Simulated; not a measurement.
# TmAu2BSi, PBE: a self-consistent calculation at fixed positions

Program: an electronic-structure code (development build), plane waves with its own PAW datasets. The cell is a crystal's, with a point defect. It was generated, and needn't be a real material.

## Input

Lengths are in Å, energies in eV and positions fractional. Keys for the starting density, mixing and convergence are left out.

```yaml
crystal:
  lattice:
    - [0.007552, 4.051655, -0.000537]
    - [3.991119, 0.007552, -0.02115]
    - [2.024836, 2.03025, -4.971569]
  atoms:
    - { symbol: Tm, position: [0.986374, 0.020553, 0.99742] }
    - { symbol: Au, position: [0.747523, 0.26435, 0.518298] }
    - { symbol: Au, position: [0.218966, 0.740345, 0.506686] }
    - { symbol: B, position: [0.372185, 0.369093, 0.244785] }
    - { symbol: Si, position: [0.594507, 0.612495, 0.750608] }
kpoints:
  mp_grid: { grid: [5, 5, 4], shift: [0.0, 0.5, 0.5] }
magnetization:
  spin_polarized: false
scf:
  occupations: { method: fermi_dirac }
  lower_state_search: "off"
hamiltonian:
  pseudopotentials: { kind: paw }
  xc: pbe
basis:
  ecutwfc: 420
```

## Result

- Free energy: -40001.6234 eV per cell, -8000.3247 eV per atom (its zero depends on the PAW datasets)
- Energy extrapolated to zero smearing: -40001.4275 eV per cell
- Valence electrons: 68
- k-points at the start of the run: 50
- Spin: not polarised

Electrons near each atom are the smooth valence density's integral over a sphere (radii in Å: Tm 1.40, Au 1.40, B 1.15, Si 1.40). The spheres may overlap, only waves up to 11 Å⁻¹ are summed, and the values aren't ionic charges.

| Atom | Electrons |
|---|---|
| Tm 1 | 20.84 |
| Au 2 | 18.30 |
| Au 3 | 18.24 |
| B 4 | 2.49 |
| Si 5 | 4.19 |

Long-wave Fourier components of the smooth valence density, as its integral over the cell times exp(-iG·r), in electrons:

| h k l | d, Å | Re | Im |
|---|---|---|---|
| 0 0 1 | 4.960 | -11.6 | 3.08 |
| 1 0 1 | 3.751 | 11.7 | 1.45 |
| 1 0 0 | 3.751 | 17.3 | 1.45 |
| 0 1 1 | 3.716 | 18.0 | -2.44 |
| 0 1 0 | 3.689 | 12.8 | -2.43 |
| 1 1 1 | 2.849 | -4.48 | -0.31 |
| 1 -1 0 | 2.838 | -5.07 | 0.64 |
| 1 0 2 | 2.562 | 18.5 | 1.93 |
| 1 0 -1 | 2.562 | 14.2 | 0.57 |
| 0 1 2 | 2.560 | 12.3 | -0.47 |
| 0 1 -1 | 2.533 | 15.8 | -2.25 |
| 0 0 2 | 2.480 | 31.3 | -2.74 |
| 1 1 2 | 2.478 | 32.4 | -1.83 |
| 1 -1 -1 | 2.471 | 32.4 | 6.92 |

This state isn't known to be the ground state.
